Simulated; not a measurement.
# Zn6Ti2, PBE: a self-consistent calculation at fixed positions

Program: an electronic-structure code (development build), plane waves with its own PAW datasets. The cell is strained, with displaced atoms. It was generated, and needn't be a real material.

## Input

Lengths are in Å, energies in eV and positions fractional. Keys for the starting density, mixing and convergence are left out.

```yaml
crystal:
  lattice:
    - [3.961856, -0.189883, -4.048601]
    - [-0.185814, 3.970173, 0.00407]
    - [4.003338, -0.181744, 4.090084]
  atoms:
    - { symbol: Zn, position: [0.241219, 0.490004, 0.744615] }
    - { symbol: Zn, position: [0.734925, 0.474923, 0.239368] }
    - { symbol: Zn, position: [0.959598, 0.989808, 0.501996] }
    - { symbol: Zn, position: [0.487645, 0.952375, 0.023093] }
    - { symbol: Zn, position: [0.243726, 0.463839, 0.227035] }
    - { symbol: Zn, position: [0.740954, 0.499582, 0.761056] }
    - { symbol: Ti, position: [1.7e-05, 0.943601, 0.991161] }
    - { symbol: Ti, position: [0.478972, 0.059621, 0.511792] }
kpoints:
  mp_grid: { grid: [3, 5, 3], shift: [0.5, 0.0, 0.5] }
magnetization:
  spin_polarized: false
scf:
  occupations: { method: fermi_dirac }
  lower_state_search: "off"
hamiltonian:
  pseudopotentials: { kind: paw }
  xc: pbe
basis:
  ecutwfc: 420
```

## Result

- Free energy: -24914.1008 eV per cell, -3114.2626 eV per atom (its zero depends on the PAW datasets)
- Energy extrapolated to zero smearing: -24913.9747 eV per cell
- Valence electrons: 96
- k-points at the start of the run: 23
- Spin: not polarised

Electrons near each atom are the smooth valence density's integral over a sphere (radii in Å: Zn 1.40, Ti 1.40). The spheres may overlap, only waves up to 11 Å⁻¹ are summed, and the values aren't ionic charges.

| Atom | Electrons |
|---|---|
| Zn 1 | 11.34 |
| Zn 2 | 11.29 |
| Zn 3 | 11.26 |
| Zn 4 | 11.36 |
| Zn 5 | 11.32 |
| Zn 6 | 11.36 |
| Ti 7 | 10.78 |
| Ti 8 | 10.77 |

Long-wave Fourier components of the smooth valence density, as its integral over the cell times exp(-iG·r), in electrons:

| h k l | d, Å | Re | Im |
|---|---|---|---|
| 0 0 1 | 5.713 | 2.54 | 0.03 |
| 1 0 0 | 5.653 | -0.82 | 0.45 |
| 1 0 -1 | 4.069 | -1.33 | -3.66 |
| 1 0 1 | 3.969 | -1.38 | 0.11 |
| 0 1 0 | 3.957 | -2.94 | -1.04 |
| 0 1 -1 | 3.357 | -0.16 | 7.95 |
| 1 -1 0 | 3.351 | 2.25 | -3.12 |
| 0 1 1 | 3.158 | -4.80 | 6.49 |
| 1 1 0 | 3.143 | -0.71 | 3.92 |
| 1 -1 1 | 2.943 | -2.75 | 1.67 |
| 0 0 2 | 2.856 | -2.47 | -5.66 |
| 1 -1 -1 | 2.841 | -3.65 | 0.25 |
| 1 1 -1 | 2.833 | -1.48 | -5.74 |
| 2 0 0 | 2.827 | -3.66 | 3.02 |

This state isn't known to be the ground state.
